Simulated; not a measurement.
# O6Co2Sr4Cl2, PBE: a self-consistent calculation at fixed positions

Program: an electronic-structure code (development build), plane waves with its own PAW datasets. The cell matches entry 4002300 of the Crystallography Open Database, at 1.032 times its volume per atom.

## Input

Lengths are in Å, energies in eV and positions fractional. Keys for the starting density, mixing and convergence are left out.

```yaml
crystal:
  lattice:
    - [3.943593, 0.0, 0.0]
    - [0.0, 3.943593, 0.0]
    - [0.0, 0.0, 14.459128]
  atoms:
    - { symbol: O, position: [0.25, 0.25, 0.0745] }
    - { symbol: O, position: [0.75, 0.75, 0.9255] }
    - { symbol: Co, position: [0.25, 0.25, 0.2069] }
    - { symbol: Co, position: [0.75, 0.75, 0.7931] }
    - { symbol: Sr, position: [0.75, 0.75, 0.3442] }
    - { symbol: Sr, position: [0.25, 0.25, 0.6558] }
    - { symbol: Sr, position: [0.75, 0.75, 0.0981] }
    - { symbol: Sr, position: [0.25, 0.25, 0.9019] }
    - { symbol: Cl, position: [0.25, 0.25, 0.4247] }
    - { symbol: Cl, position: [0.75, 0.75, 0.5753] }
    - { symbol: O, position: [0.25, 0.75, 0.2296] }
    - { symbol: O, position: [0.75, 0.25, 0.2296] }
    - { symbol: O, position: [0.75, 0.25, 0.7704] }
    - { symbol: O, position: [0.25, 0.75, 0.7704] }
kpoints:
  mp_grid: { grid: [5, 5, 2], shift: [0.5, 0.5, 0.0] }
magnetization:
  spin_polarized: false
scf:
  occupations: { method: fermi_dirac }
  lower_state_search: "off"
hamiltonian:
  pseudopotentials: { kind: paw }
  xc: pbe
basis:
  ecutwfc: 420
```

## Result

- Free energy: -30006.9843 eV per cell, -2143.3560 eV per atom (its zero depends on the PAW datasets)
- Energy extrapolated to zero smearing: -30006.9077 eV per cell
- Valence electrons: 124
- k-points at the start of the run: 12
- Spin: not polarised

Electrons near each atom are the smooth valence density's integral over a sphere (radii in Å: O 0.95, Co 1.39, Sr 1.40, Cl 1.28). The spheres may overlap, only waves up to 11 Å⁻¹ are summed, and the values aren't ionic charges.

| Atom | Electrons |
|---|---|
| O 1 | 5.58 |
| O 2 | 5.58 |
| Co 3 | 17.05 |
| Co 4 | 17.05 |
| Sr 5 | 8.06 |
| Sr 6 | 8.06 |
| Sr 7 | 8.07 |
| Sr 8 | 8.07 |
| Cl 9 | 6.26 |
| Cl 10 | 6.26 |
| O 11 | 5.63 |
| O 12 | 5.63 |
| O 13 | 5.63 |
| O 14 | 5.63 |

Long-wave Fourier components of the smooth valence density, as its integral over the cell times exp(-iG·r), in electrons:

| h k l | d, Å | Re | Im |
|---|---|---|---|
| 0 0 1 | 14.459 | 15.4 | 0.00 |
| 0 0 2 | 7.230 | -36.3 | 0.00 |
| 0 0 3 | 4.820 | -19.7 | 0.00 |
| 0 1 1 | 3.805 | -18.6 | 0.00 |
| 0 1 -1 | 3.805 | 18.6 | 0.00 |
| 1 0 1 | 3.805 | -18.6 | 0.00 |
| 1 0 -1 | 3.805 | 18.6 | 0.00 |
| 0 0 4 | 3.615 | 7.38 | 0.00 |
| 0 1 2 | 3.462 | -14.5 | 0.00 |
| 0 1 -2 | 3.462 | 14.5 | 0.00 |
| 1 0 2 | 3.462 | -14.5 | 0.00 |
| 1 0 -2 | 3.462 | 14.5 | 0.00 |
| 0 1 3 | 3.052 | 12.0 | 0.00 |
| 0 1 -3 | 3.052 | -12.0 | 0.00 |

This state isn't known to be the ground state.
